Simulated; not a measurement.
# YbO6Ba2Ru, a composed functional: a self-consistent calculation at fixed positions

Program: an electronic-structure code (development build), plane waves with its own PAW datasets. The cell is a slab in vacuum. It was generated, and needn't be a real material.

## Input

Lengths are in Å, energies in eV and positions fractional. Keys for the starting density, mixing and convergence are left out.

```yaml
crystal:
  lattice:
    - [5.944909, 0.0, 0.0]
    - [3.020858, 5.107417, 0.0]
    - [0.0, 0.0, 20.64639732]
  atoms:
    - { symbol: Yb, position: [0.790257, 0.780103, 0.5883059] }
    - { symbol: O, position: [0.259524, 0.814406, 0.42554601] }
    - { symbol: O, position: [0.982441, 0.438482, 0.52661561] }
    - { symbol: O, position: [0.849631, 0.291617, 0.4116941] }
    - { symbol: O, position: [0.422126, 0.955178, 0.53701945] }
    - { symbol: Ba, position: [0.80196, 0.77507, 0.41874046] }
    - { symbol: Ba, position: [0.472706, 0.455606, 0.53102345] }
    - { symbol: Ru, position: [0.124399, 0.11076, 0.47663179] }
    - { symbol: O, position: [0.303162, 0.241858, 0.42349574] }
    - { symbol: O, position: [0.928092, 0.012049, 0.52591614] }
kpoints:
  mp_grid: { grid: [4, 4, 1], shift: [0.0, 0.0, 0.0] }
magnetization:
  spin_polarized: false
scf:
  occupations: { method: fermi_dirac, width: 0.0625 }
  lower_state_search: "off"
hamiltonian:
  pseudopotentials: { kind: paw }
  xc: { exchange: { rpbe: 0.48, pbe: 0.52 }, correlation: pbe }
efield:
  axis: 3
  dipole_correction: true
basis:
  ecutwfc: 420
```

## Result

- Free energy: -35003.1716 eV per cell, -3500.3172 eV per atom (its zero depends on the PAW datasets)
- Energy extrapolated to zero smearing: -35003.0954 eV per cell
- Valence electrons: 96
- k-points at the start of the run: 10
- Spin: not polarised

Electrons near each atom are the smooth valence density's integral over a sphere (radii in Å: Yb 1.40, O 0.95, Ba 1.40, Ru 1.40). The spheres may overlap, only waves up to 11 Å⁻¹ are summed, and the values aren't ionic charges.

| Atom | Electrons |
|---|---|
| Yb 1 | 22.25 |
| O 2 | 5.60 |
| O 3 | 5.68 |
| O 4 | 5.53 |
| O 5 | 5.66 |
| Ba 6 | 7.33 |
| Ba 7 | 7.36 |
| Ru 8 | 16.17 |
| O 9 | 5.55 |
| O 10 | 5.71 |

Long-wave Fourier components of the smooth valence density, as its integral over the cell times exp(-iG·r), in electrons:

| h k l | d, Å | Re | Im |
|---|---|---|---|
| 0 0 1 | 20.646 | -87.2 | 1.96 |
| 0 0 2 | 10.323 | 63.8 | -3.39 |
| 0 0 3 | 6.882 | -33.5 | 4.21 |
| 0 0 4 | 5.162 | 5.31 | -4.46 |
| 1 1 0 | 5.159 | -17.7 | -8.10 |
| 1 0 0 | 5.117 | 16.6 | 9.75 |
| 0 1 0 | 5.107 | 15.3 | 9.43 |
| 1 1 1 | 5.005 | 7.51 | 0.21 |
| 1 1 -1 | 5.005 | 21.8 | 17.3 |
| 1 0 1 | 4.967 | -26.2 | -7.59 |
| 1 0 -1 | 4.967 | -4.34 | -5.75 |
| 0 1 1 | 4.958 | -25.7 | -6.72 |
| 0 1 -1 | 4.958 | -2.92 | -6.55 |
| 1 1 2 | 4.615 | 5.65 | 3.92 |

This state isn't known to be the ground state.
